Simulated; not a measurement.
# ErIr3B2, PBE: a self-consistent calculation at fixed positions

Program: an electronic-structure code (development build), plane waves with its own PAW datasets. The cell is a known structure type with other elements put in, then strained and with its atoms displaced. It was generated, and needn't be a real material.

## Input

Lengths are in Å, energies in eV and positions fractional. Keys for the starting density, mixing and convergence are left out.

```yaml
crystal:
  lattice:
    - [2.581124, 4.698537, 0.123333]
    - [2.72625, -4.7826, -0.270834]
    - [0.103997, -0.132265, -3.203646]
  atoms:
    - { symbol: Er, position: [0.020961, 0.978719, 0.986084] }
    - { symbol: Ir, position: [0.4446, 0.519895, 0.419707] }
    - { symbol: Ir, position: [0.482442, 0.923337, 0.509676] }
    - { symbol: Ir, position: [0.992272, 0.501984, 0.545662] }
    - { symbol: B, position: [0.314483, 0.675341, 0.06152] }
    - { symbol: B, position: [0.605982, 0.294555, 0.990482] }
kpoints:
  mp_grid: { grid: [4, 4, 6], shift: [0.0, 0.5, 0.5] }
magnetization:
  spin_polarized: false
scf:
  occupations: { method: fermi_dirac }
  lower_state_search: "off"
hamiltonian:
  pseudopotentials: { kind: paw }
  xc: pbe
basis:
  ecutwfc: 420
```

## Result

- Free energy: -48201.1253 eV per cell, -8033.5209 eV per atom (its zero depends on the PAW datasets)
- Energy extrapolated to zero smearing: -48200.8256 eV per cell
- Valence electrons: 79
- k-points at the start of the run: 48
- Spin: not polarised

Electrons near each atom are the smooth valence density's integral over a sphere (radii in Å: Er 1.40, Ir 1.40, B 1.15). The spheres may overlap, only waves up to 11 Å⁻¹ are summed, and the values aren't ionic charges.

| Atom | Electrons |
|---|---|
| Er 1 | 20.14 |
| Ir 2 | 17.04 |
| Ir 3 | 16.97 |
| Ir 4 | 16.45 |
| B 5 | 4.55 |
| B 6 | 2.71 |

Long-wave Fourier components of the smooth valence density, as its integral over the cell times exp(-iG·r), in electrons:

| h k l | d, Å | Re | Im |
|---|---|---|---|
| 1 -1 0 | 4.727 | 1.22 | 5.17 |
| 0 1 0 | 4.677 | 1.42 | 10.4 |
| 1 0 0 | 4.569 | 2.85 | -8.44 |
| 0 0 1 | 3.192 | -11.8 | -0.71 |
| 0 1 1 | 2.757 | 21.9 | 0.08 |
| 1 -1 -1 | 2.751 | 19.3 | -4.62 |
| 1 -2 0 | 2.742 | 10.4 | -2.82 |
| 2 -1 0 | 2.676 | 8.12 | -14.1 |
| 1 1 0 | 2.649 | 7.79 | -2.61 |
| 1 0 1 | 2.630 | 17.3 | 8.28 |
| 1 0 -1 | 2.603 | 20.8 | -6.02 |
| 1 -1 1 | 2.551 | 23.2 | -14.5 |
| 0 1 -1 | 2.530 | 19.1 | -6.61 |
| 2 -2 0 | 2.364 | 26.8 | -4.43 |

This state isn't known to be the ground state.
